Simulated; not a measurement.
# Sb4Nd3Pt7, r2SCAN: a self-consistent calculation at fixed positions

Program: an electronic-structure code (development build), plane waves with its own PAW datasets. The cell is strained, with displaced atoms. It was generated, and needn't be a real material.

## Input

Lengths are in Å, energies in eV and positions fractional. Keys for the starting density, mixing and convergence are left out.

```yaml
crystal:
  lattice:
    - [-0.084769, 4.297601, 0.014631]
    - [8.344734, -2.311112, -0.128323]
    - [-1.734856, 2.156749, -8.001374]
  atoms:
    - { symbol: Sb, position: [0.283458, 0.116766, 0.379125] }
    - { symbol: Sb, position: [0.550269, 0.861206, 0.581213] }
    - { symbol: Nd, position: [0.2307, 0.688077, 0.302136] }
    - { symbol: Nd, position: [0.816492, 0.334623, 0.671865] }
    - { symbol: Nd, position: [0.455626, 0.003495, 0.999066] }
    - { symbol: Pt, position: [0.179195, 0.096375, 0.717336] }
    - { symbol: Pt, position: [0.776145, 0.911993, 0.270828] }
    - { symbol: Pt, position: [0.40615, 0.630432, 0.846112] }
    - { symbol: Pt, position: [0.650361, 0.394671, 0.147021] }
    - { symbol: Pt, position: [0.036455, 0.707671, 0.690153] }
    - { symbol: Pt, position: [0.992134, 0.294019, 0.315211] }
    - { symbol: Pt, position: [0.448171, 0.510387, 0.498591] }
    - { symbol: Sb, position: [0.190706, 0.339419, 0.971544] }
    - { symbol: Sb, position: [0.799691, 0.680426, 0.038042] }
kpoints:
  mp_grid: { grid: [5, 3, 3], shift: [0.0, 0.0, 0.5] }
magnetization:
  spin_polarized: false
scf:
  occupations: { method: fermi_dirac }
  lower_state_search: standard
hamiltonian:
  pseudopotentials: { kind: paw }
  xc: r2scan
basis:
  ecutwfc: 500
```

## Result

- Free energy: -135791.1607 eV per cell, -9699.3686 eV per atom (its zero depends on the PAW datasets)
- Energy extrapolated to zero smearing: -135790.5850 eV per cell
- Valence electrons: 228
- k-points at the start of the run: 23
- Spin: not polarised

Electrons near each atom are the smooth valence density's integral over a sphere (radii in Å: Sb 1.40, Nd 1.40, Pt 1.40). The spheres may overlap, only waves up to 11 Å⁻¹ are summed, and the values aren't ionic charges.

| Atom | Electrons |
|---|---|
| Sb 1 | 13.34 |
| Sb 2 | 13.46 |
| Nd 3 | 11.74 |
| Nd 4 | 11.57 |
| Nd 5 | 11.47 |
| Pt 6 | 17.08 |
| Pt 7 | 17.40 |
| Pt 8 | 17.23 |
| Pt 9 | 17.21 |
| Pt 10 | 17.29 |
| Pt 11 | 17.14 |
| Pt 12 | 17.00 |
| Sb 13 | 13.37 |
| Sb 14 | 13.52 |

Long-wave Fourier components of the smooth valence density, as its integral over the cell times exp(-iG·r), in electrons:

| h k l | d, Å | Re | Im |
|---|---|---|---|
| 0 1 0 | 8.143 | -15.0 | 5.00 |
| 0 0 1 | 8.032 | -8.12 | -4.00 |
| 0 1 -1 | 6.364 | 6.04 | 2.85 |
| 0 1 1 | 5.237 | -25.3 | -2.42 |
| 1 -1 1 | 4.102 | 7.46 | -13.5 |
| 0 2 0 | 4.072 | -10.9 | 0.00 |
| 1 0 0 | 4.037 | -6.47 | -12.4 |
| 0 0 2 | 4.016 | -16.6 | -2.88 |
| 1 -1 0 | 4.016 | 14.1 | 10.1 |
| 0 2 -1 | 3.951 | -32.0 | 4.44 |
| 1 0 1 | 3.933 | 20.5 | 8.77 |
| 0 1 -2 | 3.913 | -22.0 | -2.69 |
| 1 -2 1 | 3.443 | -9.63 | -8.11 |
| 0 2 1 | 3.379 | 24.1 | -2.74 |

This state isn't known to be the ground state.
